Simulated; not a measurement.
# Sr2Si2Zn2P2, a composed functional: a self-consistent calculation at fixed positions

Program: an electronic-structure code (development build), plane waves with its own PAW datasets. The cell is a known structure type with other elements put in, then strained and with its atoms displaced. It was generated, and needn't be a real material.

## Input

Lengths are in Å, energies in eV and positions fractional. Keys for the starting density, mixing and convergence are left out.

```yaml
crystal:
  lattice:
    - [3.980273, 0.022338, 0.040068]
    - [0.022338, 3.973733, -0.000522]
    - [0.08956, -0.001166, 8.931944]
  atoms:
    - { symbol: Sr, position: [0.247796, 0.272914, 0.345005] }
    - { symbol: Sr, position: [0.73576, 0.731258, 0.656695] }
    - { symbol: Si, position: [0.272938, 0.740781, 0.495545] }
    - { symbol: Si, position: [0.730609, 0.261237, 0.491328] }
    - { symbol: Zn, position: [0.293969, 0.751912, 0.99891] }
    - { symbol: Zn, position: [0.73379, 0.238273, 0.006942] }
    - { symbol: P, position: [0.74145, 0.764276, 0.154833] }
    - { symbol: P, position: [0.224652, 0.286311, 0.841297] }
kpoints:
  mp_grid: { grid: [3, 3, 1], shift: [0, 0, 0] }
magnetization:
  spin_polarized: false
scf:
  occupations: { method: fermi_dirac, width: 0.0156 }
hamiltonian:
  pseudopotentials: { kind: paw }
  xc: { exchange: pbe, correlation: pbe, exx: { coeff: 0.256 } }
basis:
  ecutwfc: 420
```

## Result

The hybrid ran on the mesh above. Its free energy and density were then corrected to a 5×5×2 mesh, by adding the change that a PBE run showed between the two meshes.

- Free energy: -16509.5942 eV per cell, -2063.6993 eV per atom (its zero depends on the PAW datasets)
- Valence electrons: 62
- k-points at the start of the run: 5
- Spin: not polarised

Electrons near each atom are the smooth valence density's integral over a sphere (radii in Å: Sr 1.40, Si 1.40, Zn 1.40, P 1.39). The spheres may overlap, only waves up to 11 Å⁻¹ are summed, and the values aren't ionic charges.

| Atom | Electrons |
|---|---|
| Sr 1 | 8.79 |
| Sr 2 | 8.66 |
| Si 3 | 3.84 |
| Si 4 | 3.83 |
| Zn 5 | 11.54 |
| Zn 6 | 11.52 |
| P 7 | 4.65 |
| P 8 | 4.58 |

Long-wave Fourier components of the smooth valence density, as its integral over the cell times exp(-iG·r), in electrons:

| h k l | d, Å | Re | Im |
|---|---|---|---|
| 0 0 1 | 8.931 | 10.7 | -0.58 |
| 0 0 2 | 4.465 | 17.0 | -0.35 |
| 1 0 0 | 3.979 | -4.31 | 0.33 |
| 0 1 0 | 3.974 | -1.48 | 0.08 |
| 1 0 1 | 3.662 | -7.28 | 0.44 |
| 0 1 -1 | 3.631 | 7.33 | 0.77 |
| 0 1 1 | 3.630 | -3.94 | -0.42 |
| 1 0 -1 | 3.608 | 2.01 | 0.39 |
| 1 0 2 | 3.001 | 9.25 | 1.06 |
| 0 0 3 | 2.977 | 20.1 | -1.45 |
| 0 1 -2 | 2.969 | -9.74 | 0.73 |
| 0 1 2 | 2.968 | 11.9 | -0.69 |
| 1 0 -2 | 2.942 | -15.7 | -0.56 |
| 1 1 0 | 2.828 | 6.06 | -1.09 |

This state isn't known to be the ground state.
